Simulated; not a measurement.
# Cr2Na4F8, a composed functional: a self-consistent calculation at fixed positions

Program: an electronic-structure code (development build), plane waves with its own PAW datasets. The cell is a slab in vacuum. It was generated, and needn't be a real material.

## Input

Lengths are in Å, energies in eV and positions fractional. Keys for the starting density, mixing and convergence are left out.

```yaml
crystal:
  lattice:
    - [9.492036, 0.0, 0.0]
    - [-0.298407, 5.809466, 0.0]
    - [0.0, 0.0, 15.241438]
  atoms:
    - { symbol: Cr, position: [0.975255, 0.947464, 0.165429] }
    - { symbol: Cr, position: [0.507392, 0.456716, 0.165552] }
    - { symbol: Na, position: [0.171398, 0.407828, 0.073927] }
    - { symbol: Na, position: [0.696941, 0.00087, 0.044832] }
    - { symbol: Na, position: [0.827504, 0.559127, 0.063307] }
    - { symbol: Na, position: [0.310167, 0.914924, 0.081985] }
    - { symbol: F, position: [0.433918, 0.263912, 0.081683] }
    - { symbol: F, position: [0.921444, 0.209445, 0.042608] }
    - { symbol: F, position: [0.526924, 0.721851, 0.062187] }
    - { symbol: F, position: [0.012197, 0.761717, 0.086764] }
    - { symbol: F, position: [0.195523, 0.096321, 0.177429] }
    - { symbol: F, position: [0.6974, 0.34222, 0.189062] }
    - { symbol: F, position: [0.77397, 0.832107, 0.169899] }
    - { symbol: F, position: [0.301671, 0.587834, 0.177868] }
kpoints:
  mp_grid: { grid: [2, 3, 1], shift: [0.0, 0.5, 0.0] }
magnetization:
  spin_polarized: false
scf:
  occupations: { method: fermi_dirac }
  lower_state_search: "off"
hamiltonian:
  pseudopotentials: { kind: paw }
  xc: { exchange: { b88: 0.17, pbe: 0.83 }, correlation: pbe }
basis:
  ecutwfc: 420
```

## Result

- Free energy: -19175.3712 eV per cell, -1369.6694 eV per atom (its zero depends on the PAW datasets)
- Energy extrapolated to zero smearing: -19174.9093 eV per cell
- Valence electrons: 120
- k-points at the start of the run: 4
- Spin: not polarised

Electrons near each atom are the smooth valence density's integral over a sphere (radii in Å: Cr 1.40, Na 1.40, F 0.96). The spheres may overlap, only waves up to 11 Å⁻¹ are summed, and the values aren't ionic charges.

| Atom | Electrons |
|---|---|
| Cr 1 | 13.88 |
| Cr 2 | 13.37 |
| Na 3 | 8.23 |
| Na 4 | 8.27 |
| Na 5 | 8.38 |
| Na 6 | 8.35 |
| F 7 | 6.73 |
| F 8 | 6.65 |
| F 9 | 6.66 |
| F 10 | 6.83 |
| F 11 | 6.66 |
| F 12 | 6.65 |
| F 13 | 6.68 |
| F 14 | 6.66 |

Long-wave Fourier components of the smooth valence density, as its integral over the cell times exp(-iG·r), in electrons:

| h k l | d, Å | Re | Im |
|---|---|---|---|
| 0 0 1 | 15.241 | 83.1 | -74.7 |
| 1 0 0 | 9.479 | 0.68 | 4.21 |
| 1 0 1 | 8.050 | 1.50 | 4.49 |
| 1 0 -1 | 8.050 | 1.33 | 3.07 |
| 0 0 2 | 7.621 | 9.86 | -88.4 |
| 1 0 2 | 5.939 | 1.34 | 3.73 |
| 1 0 -2 | 5.939 | 3.57 | 3.94 |
| 0 1 0 | 5.809 | 0.40 | 3.18 |
| 0 1 1 | 5.428 | 3.71 | 3.91 |
| 0 1 -1 | 5.428 | -1.04 | 1.63 |
| 0 0 3 | 5.080 | -32.5 | -47.3 |
| 1 -1 0 | 5.071 | 23.5 | -2.93 |
| 1 1 0 | 4.844 | 15.6 | 7.68 |
| 1 -1 1 | 4.811 | 2.58 | -20.8 |

This state isn't known to be the ground state.
